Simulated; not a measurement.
# Co6Ge2, PBE with spin-orbit coupling: a self-consistent calculation at fixed positions

Program: an electronic-structure code (development build), plane waves with its own PAW datasets. The cell is a known structure type with other elements put in, at an estimated volume. It was generated, and needn't be a real material.

## Input

Lengths are in Å, energies in eV and positions fractional. Keys for the starting density, mixing and convergence are left out.

```yaml
crystal:
  lattice:
    - [5.189402, 0.0, 0.0]
    - [-2.594701, 4.494158, 0.0]
    - [0.0, 0.0, 4.238664]
  atoms:
    - { symbol: Co, position: [0.839, 0.678, 0.25] }
    - { symbol: Co, position: [0.161, 0.839, 0.75] }
    - { symbol: Co, position: [0.322, 0.161, 0.25] }
    - { symbol: Co, position: [0.161, 0.322, 0.75] }
    - { symbol: Co, position: [0.839, 0.161, 0.25] }
    - { symbol: Co, position: [0.678, 0.839, 0.75] }
    - { symbol: Ge, position: [0.3333, 0.6667, 0.25] }
    - { symbol: Ge, position: [0.6666, 0.3333, 0.75] }
kpoints:
  mp_grid: { grid: [4, 4, 4], shift: [0.0, 0.0, 0.0] }
magnetization:
  noncollinear: true
  spin_orbit: true
scf:
  occupations: { method: fermi_dirac }
hamiltonian:
  pseudopotentials: { kind: paw_fr }
  xc: pbe
basis:
  ecutwfc: 420
```

## Result

- Free energy: -39348.3739 eV per cell, -4918.5467 eV per atom (its zero depends on the PAW datasets)
- Energy extrapolated to zero smearing: -39348.1371 eV per cell
- Valence electrons: 130
- k-points at the start of the run: 21
- Spin: spinor wavefunctions, with every site's spin moment under 0.01 μB

Electrons near each atom are the smooth valence density's integral over a sphere (radii in Å: Co 1.39, Ge 1.40). The spheres may overlap, only waves up to 11 Å⁻¹ are summed, and the values aren't ionic charges.

| Atom | Electrons |
|---|---|
| Co 1 | 16.81 |
| Co 2 | 16.81 |
| Co 3 | 16.81 |
| Co 4 | 16.81 |
| Co 5 | 16.81 |
| Co 6 | 16.81 |
| Ge 7 | 13.19 |
| Ge 8 | 13.19 |

Long-wave Fourier components of the smooth valence density, as its integral over the cell times exp(-iG·r), in electrons:

| h k l | d, Å | Re | Im |
|---|---|---|---|
| 0 1 0 | 4.494 | 6.84 | 0.00 |
| 1 0 0 | 4.494 | 6.83 | 0.00 |
| 1 -1 0 | 4.494 | 6.83 | 0.00 |
| 0 1 1 | 3.084 | -3.37 | 0.00 |
| 0 1 -1 | 3.084 | 3.37 | 0.00 |
| 1 0 1 | 3.084 | 3.38 | -0.01 |
| 1 0 -1 | 3.084 | -3.38 | 0.01 |
| 1 -1 1 | 3.084 | -3.38 | 0.01 |
| 1 -1 -1 | 3.084 | 3.38 | -0.01 |
| 1 1 0 | 2.595 | -5.25 | 0.01 |
| 1 -2 0 | 2.595 | -5.25 | 0.01 |
| 2 -1 0 | 2.595 | -5.25 | 0.01 |
| 0 2 0 | 2.247 | -39.2 | 0.00 |
| 2 0 0 | 2.247 | -39.2 | 0.00 |

A later search on this cell and these settings reached a state 47 meV per atom lower, so the state above isn't the ground state.
